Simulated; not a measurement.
# Al3Tm2Si2, PBE: a self-consistent calculation at fixed positions

Program: an electronic-structure code (development build), plane waves with its own PAW datasets. The cell is a known structure type with other elements put in, then strained and with its atoms displaced. It was generated, and needn't be a real material.

## Input

Lengths are in Å, energies in eV and positions fractional. Keys for the starting density, mixing and convergence are left out.

```yaml
crystal:
  lattice:
    - [0.015719, 4.101305, 0.013477]
    - [5.154459, -2.030952, -0.024455]
    - [1.245005, -0.017002, -6.637644]
  atoms:
    - { symbol: Al, position: [0.958187, 0.989024, 0.981428] }
    - { symbol: Tm, position: [0.637754, 0.236876, 0.680039] }
    - { symbol: Tm, position: [0.341781, 0.768671, 0.317901] }
    - { symbol: Al, position: [0.330506, 0.632352, 0.868805] }
    - { symbol: Al, position: [0.707379, 0.438601, 0.152161] }
    - { symbol: Si, position: [0.09635, 0.169167, 0.364541] }
    - { symbol: Si, position: [0.855839, 0.804158, 0.631813] }
kpoints:
  mp_grid: { grid: [5, 4, 3], shift: [0.0, 0.0, 0.5] }
magnetization:
  spin_polarized: false
scf:
  occupations: { method: fermi_dirac }
  lower_state_search: "off"
hamiltonian:
  pseudopotentials: { kind: paw }
  xc: pbe
basis:
  ecutwfc: 420
```

## Result

- Free energy: -28709.4808 eV per cell, -4101.3544 eV per atom (its zero depends on the PAW datasets)
- Energy extrapolated to zero smearing: -28709.1099 eV per cell
- Valence electrons: 63
- k-points at the start of the run: 31
- Spin: not polarised

Electrons near each atom are the smooth valence density's integral over a sphere (radii in Å: Al 1.40, Tm 1.40, Si 1.40). The spheres may overlap, only waves up to 11 Å⁻¹ are summed, and the values aren't ionic charges.

| Atom | Electrons |
|---|---|
| Al 1 | 2.03 |
| Tm 2 | 20.94 |
| Tm 3 | 20.96 |
| Al 4 | 2.06 |
| Al 5 | 1.99 |
| Si 6 | 3.39 |
| Si 7 | 3.47 |

Long-wave Fourier components of the smooth valence density, as its integral over the cell times exp(-iG·r), in electrons:

| h k l | d, Å | Re | Im |
|---|---|---|---|
| 0 0 1 | 6.633 | -16.8 | -0.10 |
| 0 1 0 | 5.070 | 5.04 | 0.87 |
| 0 1 1 | 4.452 | 27.0 | 0.29 |
| 1 0 0 | 3.814 | -18.3 | -0.57 |
| 1 -1 0 | 3.791 | -26.3 | -2.08 |
| 0 1 -1 | 3.707 | -30.9 | 0.88 |
| 1 -1 -1 | 3.405 | -4.51 | -0.17 |
| 1 0 1 | 3.402 | -17.6 | -1.50 |
| 0 0 2 | 3.317 | -21.5 | -0.07 |
| 1 0 -1 | 3.218 | 31.5 | 2.04 |
| 1 -1 1 | 3.188 | 25.4 | 2.49 |
| 0 1 2 | 3.050 | -24.1 | 0.65 |
| 1 1 0 | 2.620 | 21.3 | 0.84 |
| 1 -2 0 | 2.597 | 12.6 | 1.33 |

This state isn't known to be the ground state.
